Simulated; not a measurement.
# Ag2K4O8, a composed functional: a self-consistent calculation at fixed positions

Program: an electronic-structure code (development build), plane waves with its own PAW datasets. The cell is a known structure type with other elements put in, at an estimated volume. It was generated, and needn't be a real material.

## Input

Lengths are in Å, energies in eV and positions fractional. Keys for the starting density, mixing and convergence are left out.

```yaml
crystal:
  lattice:
    - [6.066077, 0.0, 0.0]
    - [3.033038, -6.197564, 0.0]
    - [0.0, 0.0, -6.315314]
  atoms:
    - { symbol: Ag, position: [0.5, 0.0, 0.5] }
    - { symbol: Ag, position: [0.0, 0.0, 0.0] }
    - { symbol: K, position: [0.14307, 0.71386, 0.481] }
    - { symbol: K, position: [0.35693, 0.28614, 0.981] }
    - { symbol: K, position: [0.85693, 0.28614, 0.519] }
    - { symbol: K, position: [0.64307, 0.71386, 0.019] }
    - { symbol: O, position: [0.6611, 0.6778, 0.4301] }
    - { symbol: O, position: [0.8389, 0.3222, 0.9301] }
    - { symbol: O, position: [0.3389, 0.3222, 0.5699] }
    - { symbol: O, position: [0.1611, 0.6778, 0.0699] }
    - { symbol: O, position: [0.2782, 0.9436, 0.75] }
    - { symbol: O, position: [0.2218, 0.0564, 0.25] }
    - { symbol: O, position: [0.7218, 0.0564, 0.25] }
    - { symbol: O, position: [0.7782, 0.9436, 0.75] }
kpoints:
  mp_grid: { grid: [4, 3, 3], shift: [0.0, 0.5, 0.5] }
magnetization:
  spin_polarized: false
scf:
  occupations: { method: fermi_dirac }
  lower_state_search: "off"
hamiltonian:
  pseudopotentials: { kind: paw }
  xc: { exchange: r2scan, correlation: pbesol }
basis:
  ecutwfc: 500
```

## Result

- Free energy: -25949.5331 eV per cell, -1853.5381 eV per atom (its zero depends on the PAW datasets)
- Energy extrapolated to zero smearing: -25949.1862 eV per cell
- Valence electrons: 122
- k-points at the start of the run: 14
- Spin: not polarised

Electrons near each atom are the smooth valence density's integral over a sphere (radii in Å: Ag 1.40, K 1.40, O 0.95). The spheres may overlap, only waves up to 11 Å⁻¹ are summed, and the values aren't ionic charges.

| Atom | Electrons |
|---|---|
| Ag 1 | 18.07 |
| Ag 2 | 18.07 |
| K 3 | 7.89 |
| K 4 | 7.89 |
| K 5 | 7.89 |
| K 6 | 7.89 |
| O 7 | 5.44 |
| O 8 | 5.44 |
| O 9 | 5.44 |
| O 10 | 5.44 |
| O 11 | 5.44 |
| O 12 | 5.44 |
| O 13 | 5.44 |
| O 14 | 5.44 |

Long-wave Fourier components of the smooth valence density, as its integral over the cell times exp(-iG·r), in electrons:

| h k l | d, Å | Re | Im |
|---|---|---|---|
| 0 1 0 | 6.198 | 38.2 | 0.00 |
| 0 1 1 | 4.423 | 3.85 | 0.00 |
| 0 1 -1 | 4.423 | -3.85 | 0.00 |
| 1 0 1 | 4.125 | 23.7 | 0.00 |
| 1 0 -1 | 4.125 | 23.7 | 0.00 |
| 1 1 1 | 4.125 | 23.7 | 0.00 |
| 1 1 -1 | 4.125 | 23.7 | 0.00 |
| 0 0 2 | 3.158 | 39.6 | 0.00 |
| 0 2 0 | 3.099 | 8.96 | 0.00 |
| 2 1 0 | 3.033 | 45.4 | 0.00 |
| 1 2 1 | 3.004 | 26.9 | 0.00 |
| 1 2 -1 | 3.004 | 26.9 | 0.00 |
| 1 -1 1 | 3.004 | 26.9 | 0.00 |
| 1 -1 -1 | 3.004 | 26.9 | 0.00 |

This state isn't known to be the ground state.
